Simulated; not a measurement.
# Cl2B2N2H10Mo, a composed functional: a self-consistent calculation at fixed positions

Program: an electronic-structure code (development build), plane waves with its own PAW datasets. The cell is a crystal's, with a point defect. It was generated, and needn't be a real material.

## Input

Lengths are in Å, energies in eV and positions fractional. Keys for the starting density, mixing and convergence are left out.

```yaml
crystal:
  lattice:
    - [3.655294, 3.185241, 0.15034]
    - [3.408386, -2.905823, 0.056872]
    - [-0.256318, -0.130841, -8.765035]
  atoms:
    - { symbol: Cl, position: [0.641645, 0.363561, 0.150872] }
    - { symbol: Cl, position: [0.337019, 0.660523, 0.651442] }
    - { symbol: B, position: [0.838128, 0.146347, 0.969329] }
    - { symbol: B, position: [0.151018, 0.852411, 0.479981] }
    - { symbol: "N", position: [0.094815, 0.903927, 0.047775] }
    - { symbol: "N", position: [0.881504, 0.100255, 0.546224] }
    - { symbol: H, position: [0.968949, 0.313678, 0.904772] }
    - { symbol: H, position: [0.033119, 0.692643, 0.404359] }
    - { symbol: H, position: [0.681434, 0.03868, 0.906683] }
    - { symbol: H, position: [0.313514, 0.973581, 0.40895] }
    - { symbol: H, position: [0.199439, 0.785339, 0.959019] }
    - { symbol: H, position: [0.792241, 0.218533, 0.450127] }
    - { symbol: H, position: [0.011751, 0.745145, 0.119582] }
    - { symbol: H, position: [0.990779, 0.252197, 0.613031] }
    - { symbol: H, position: [0.258938, 0.991431, 0.122226] }
    - { symbol: H, position: [0.734507, 0.010739, 0.619235] }
    - { symbol: Mo, position: [0.146938, 0.29036, 0.28843] }
kpoints:
  mp_grid: { grid: [4, 4, 2], shift: [0.0, 0.5, 0.5] }
magnetization:
  spin_polarized: false
scf:
  occupations: { method: fermi_dirac }
  lower_state_search: "off"
hamiltonian:
  pseudopotentials: { kind: paw }
  xc: { exchange: rpw86, correlation: lda }
total_charge: 1
basis:
  ecutwfc: 420
```

## Result

- Free energy: -8556.6237 eV per cell, -503.3308 eV per atom (its zero depends on the PAW datasets)
- Energy extrapolated to zero smearing: -8556.5357 eV per cell
- Valence electrons: 53
- k-points at the start of the run: 16
- Spin: not polarised

Electrons near each atom are the smooth valence density's integral over a sphere (radii in Å: Cl 1.28, B 1.15, N 1.02, H 0.66, Mo 1.40). The spheres may overlap, only waves up to 11 Å⁻¹ are summed, and the values aren't ionic charges.

| Atom | Electrons |
|---|---|
| Cl 1 | 6.24 |
| Cl 2 | 6.27 |
| B 3 | 3.41 |
| B 4 | 3.45 |
| N 5 | 5.37 |
| N 6 | 5.38 |
| H 7 | 0.80 |
| H 8 | 0.88 |
| H 9 | 0.92 |
| H 10 | 0.84 |
| H 11 | 0.89 |
| H 12 | 0.92 |
| H 13 | 0.84 |
| H 14 | 0.87 |
| H 15 | 0.85 |
| H 16 | 0.78 |
| Mo 17 | 12.40 |

Long-wave Fourier components of the smooth valence density, as its integral over the cell times exp(-iG·r), in electrons:

| h k l | d, Å | Re | Im |
|---|---|---|---|
| 0 0 1 | 8.751 | -3.14 | -12.3 |
| 1 0 0 | 4.789 | 12.2 | -8.45 |
| 0 1 0 | 4.429 | 3.35 | -9.73 |
| 0 0 2 | 4.376 | 0.98 | -6.99 |
| 1 0 -1 | 4.311 | 3.50 | 9.96 |
| 1 0 1 | 4.099 | -6.50 | -1.47 |
| 0 1 -1 | 3.978 | 12.1 | -2.62 |
| 0 1 1 | 3.927 | -11.3 | 2.88 |
| 1 1 0 | 3.519 | 11.5 | -2.98 |
| 1 1 -1 | 3.331 | 5.35 | -7.13 |
| 1 0 -2 | 3.331 | 1.27 | 2.41 |
| 1 1 1 | 3.203 | -1.70 | 8.03 |
| 0 1 -2 | 3.138 | 5.92 | 6.17 |
| 1 0 2 | 3.138 | 6.41 | 10.1 |

This state isn't known to be the ground state.
